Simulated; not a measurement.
# PbS, PBE: a self-consistent calculation at fixed positions

Program: an electronic-structure code (development build), plane waves with its own PAW datasets. The cell is a known structure type with other elements put in, at an estimated volume. It was generated, and needn't be a real material.

## Input

Lengths are in Å, energies in eV and positions fractional. Keys for the starting density, mixing and convergence are left out.

```yaml
crystal:
  lattice:
    - [0.0, 2.949836, 2.949836]
    - [2.949836, 0.0, 2.949836]
    - [2.949836, 2.949836, 0.0]
  atoms:
    - { symbol: Pb, position: [0.0, 0.0, 0.0], spin: 0.5 }
    - { symbol: S, position: [0.5, 0.5, 0.5], spin: 0.5 }
kpoints:
  mp_grid: { grid: [5, 5, 5], shift: [0.0, 0.0, 0.0] }
magnetization:
  spin_polarized: true
scf:
  occupations: { method: fermi_dirac, width: 0.0236 }
hamiltonian:
  pseudopotentials: { kind: paw }
  xc: pbe
basis:
  ecutwfc: 420
total_charge: 1.0
```

## Result

- Free energy: -12817.1548 eV per cell, -6408.5774 eV per atom (its zero depends on the PAW datasets)
- Energy extrapolated to zero smearing: -12817.1515 eV per cell
- Valence electrons: 19
- k-points at the start of the run: 10
- Spin: collinear, with every site's spin moment under 0.01 μB

Electrons near each atom are the smooth valence density's integral over a sphere (radii in Å: Pb 1.40, S 1.32). The spheres may overlap, only waves up to 11 Å⁻¹ are summed, and the values aren't ionic charges.

| Atom | Electrons |
|---|---|
| Pb 1 | 11.59 |
| S 2 | 4.93 |

Long-wave Fourier components of the smooth valence density, as its integral over the cell times exp(-iG·r), in electrons:

| h k l | d, Å | Re | Im |
|---|---|---|---|
| 0 0 1 | 3.406 | 5.23 | 0.00 |
| 0 1 0 | 3.406 | 5.23 | 0.00 |
| 1 0 0 | 3.406 | 5.23 | 0.00 |
| 1 1 1 | 3.406 | 5.23 | 0.00 |
| 0 1 1 | 2.950 | 9.76 | 0.00 |
| 1 0 1 | 2.950 | 9.76 | 0.00 |
| 1 1 0 | 2.950 | 9.76 | 0.00 |
| 0 1 -1 | 2.086 | 5.55 | 0.00 |
| 1 0 -1 | 2.086 | 5.55 | 0.00 |
| 1 1 2 | 2.086 | 5.55 | 0.00 |
| 1 2 1 | 2.086 | 5.55 | 0.00 |
| 1 -1 0 | 2.086 | 5.55 | 0.00 |
| 2 1 1 | 2.086 | 5.55 | 0.00 |
| 0 1 2 | 1.779 | 3.09 | 0.00 |

This state isn't known to be the ground state.
